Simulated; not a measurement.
# H12B4, r2SCAN: a self-consistent calculation at fixed positions

Program: an electronic-structure code (development build), plane waves with its own PAW datasets. The cell is a known structure type with other elements put in, at an estimated volume, with no exact symmetry. It was generated, and needn't be a real material.

## Input

Lengths are in Å, energies in eV and positions fractional. Keys for the starting density, mixing and convergence are left out.

```yaml
crystal:
  lattice:
    - [4.52602798, -0.00168021, 0.05946073]
    - [-0.0024804, 6.69951812, -0.12034924]
    - [-1.4985472, -0.10205655, 5.3035902]
  atoms:
    - { symbol: H, position: [0.208671, 0.507822, 0.79565] }
    - { symbol: H, position: [0.307025, 0.997381, 0.68643] }
    - { symbol: H, position: [0.803896, 0.509102, 0.188288] }
    - { symbol: H, position: [0.702214, 0.99137, 0.308271] }
    - { symbol: H, position: [0.11568, 0.379491, 0.470426] }
    - { symbol: H, position: [0.38663, 0.874744, 0.024576] }
    - { symbol: H, position: [0.870434, 0.622961, 0.526431] }
    - { symbol: H, position: [0.620398, 0.129831, 0.98727] }
    - { symbol: H, position: [0.79412, 0.339256, 0.660736] }
    - { symbol: H, position: [0.698596, 0.862951, 0.823279] }
    - { symbol: H, position: [0.210945, 0.64361, 0.327605] }
    - { symbol: H, position: [0.310477, 0.14107, 0.173522] }
    - { symbol: B, position: [0.004603, 0.467803, 0.632284] }
    - { symbol: B, position: [0.476969, 0.954924, 0.844277] }
    - { symbol: B, position: [0.998842, 0.539465, 0.370598] }
    - { symbol: B, position: [0.509021, 0.043917, 0.147066] }
kpoints:
  mp_grid: { grid: [4, 3, 4], shift: [0.0, 0.5, 0.0] }
magnetization:
  spin_polarized: false
scf:
  occupations: { method: cold, width: 0.0132 }
  lower_state_search: "off"
hamiltonian:
  pseudopotentials: { kind: paw }
  xc: r2scan
basis:
  ecutwfc: 500
```

## Result

- Free energy: -816.9431 eV per cell, -51.0589 eV per atom (its zero depends on the PAW datasets)
- Energy extrapolated to zero smearing: -816.9431 eV per cell
- Valence electrons: 24
- k-points at the start of the run: 26
- Spin: not polarised

Electrons near each atom are the smooth valence density's integral over a sphere (radii in Å: H 0.66, B 1.15). The spheres may overlap, only waves up to 11 Å⁻¹ are summed, and the values aren't ionic charges.

| Atom | Electrons |
|---|---|
| H 1 | 0.84 |
| H 2 | 0.92 |
| H 3 | 0.82 |
| H 4 | 0.84 |
| H 5 | 0.81 |
| H 6 | 0.78 |
| H 7 | 0.80 |
| H 8 | 0.76 |
| H 9 | 0.70 |
| H 10 | 0.79 |
| H 11 | 0.74 |
| H 12 | 0.84 |
| B 13 | 3.78 |
| B 14 | 3.62 |
| B 15 | 3.81 |
| B 16 | 3.70 |

Long-wave Fourier components of the smooth valence density, as its integral over the cell times exp(-iG·r), in electrons:

| h k l | d, Å | Re | Im |
|---|---|---|---|
| 0 1 0 | 6.696 | 0.01 | 0.20 |
| 0 0 1 | 5.320 | -0.58 | -0.02 |
| 1 0 0 | 4.372 | -0.21 | -0.14 |
| 0 1 -1 | 4.243 | 7.07 | -0.11 |
| 0 1 1 | 4.092 | 6.47 | -0.03 |
| 1 0 -1 | 3.912 | -7.20 | -0.01 |
| 1 -1 0 | 3.678 | -10.2 | -0.05 |
| 1 1 0 | 3.643 | -9.74 | 0.06 |
| 1 1 -1 | 3.404 | -1.50 | -0.21 |
| 1 -1 -1 | 3.352 | 1.94 | -0.07 |
| 0 2 0 | 3.348 | 8.21 | -0.23 |
| 1 0 1 | 3.016 | -5.07 | -0.02 |
| 0 2 -1 | 2.882 | 3.62 | -0.06 |
| 0 2 1 | 2.787 | -4.25 | -0.05 |

This state isn't known to be the ground state.
